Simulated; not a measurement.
# GdPd3Ga, a composed functional: a self-consistent calculation at fixed positions

Program: an electronic-structure code (development build), plane waves with its own PAW datasets. The cell is a known structure type with other elements put in, then strained and with its atoms displaced. It was generated, and needn't be a real material.

## Input

Lengths are in Å, energies in eV and positions fractional. Keys for the starting density, mixing and convergence are left out.

```yaml
crystal:
  lattice:
    - [4.411695, 0.052401, -0.11542]
    - [0.052401, 4.177601, -0.048854]
    - [-0.11542, -0.048854, 4.391818]
  atoms:
    - { symbol: Gd, position: [0.017507, 0.998139, 0.006976] }
    - { symbol: Pd, position: [0.003229, 0.487489, 0.49559] }
    - { symbol: Pd, position: [0.512433, 0.00928, 0.495194] }
    - { symbol: Pd, position: [0.498007, 0.502428, 0.993369] }
    - { symbol: Ga, position: [0.499969, 0.499199, 0.52231] }
kpoints:
  mp_grid: { grid: [4, 4, 4], shift: [0.0, 0.0, 0.0] }
magnetization:
  spin_polarized: false
scf:
  occupations: { method: fermi_dirac }
  lower_state_search: standard
hamiltonian:
  pseudopotentials: { kind: paw }
  xc: { exchange: r2scan, correlation: pbe }
basis:
  ecutwfc: 500
```

## Result

- Free energy: -34082.6913 eV per cell, -6816.5383 eV per atom (its zero depends on the PAW datasets)
- Energy extrapolated to zero smearing: -34082.5926 eV per cell
- Valence electrons: 85
- k-points at the start of the run: 36
- Spin: not polarised

Electrons near each atom are the smooth valence density's integral over a sphere (radii in Å: Gd 1.40, Pd 1.40, Ga 1.40). The spheres may overlap, only waves up to 11 Å⁻¹ are summed, and the values aren't ionic charges.

| Atom | Electrons |
|---|---|
| Gd 1 | 15.89 |
| Pd 2 | 17.70 |
| Pd 3 | 17.92 |
| Pd 4 | 17.76 |
| Ga 5 | 14.39 |

Long-wave Fourier components of the smooth valence density, as its integral over the cell times exp(-iG·r), in electrons:

| h k l | d, Å | Re | Im |
|---|---|---|---|
| 1 0 0 | 4.406 | -11.8 | -0.84 |
| 0 0 1 | 4.386 | -11.7 | 0.69 |
| 0 1 0 | 4.176 | -11.6 | -1.64 |
| 1 0 -1 | 3.193 | 8.00 | 0.23 |
| 1 1 0 | 3.067 | 8.08 | -0.10 |
| 0 1 -1 | 3.058 | 7.93 | 4.29 |
| 1 0 1 | 3.031 | 7.74 | -4.22 |
| 1 -1 0 | 2.996 | 7.88 | 0.39 |
| 0 1 1 | 2.992 | 7.75 | -0.32 |
| 1 1 -1 | 2.578 | 31.3 | -3.56 |
| 1 -1 -1 | 2.497 | 30.2 | -3.66 |
| 1 1 1 | 2.454 | 29.5 | 0.05 |
| 1 -1 1 | 2.452 | 29.5 | -0.15 |
| 2 0 0 | 2.203 | 40.3 | -3.11 |

This state isn't known to be the ground state.
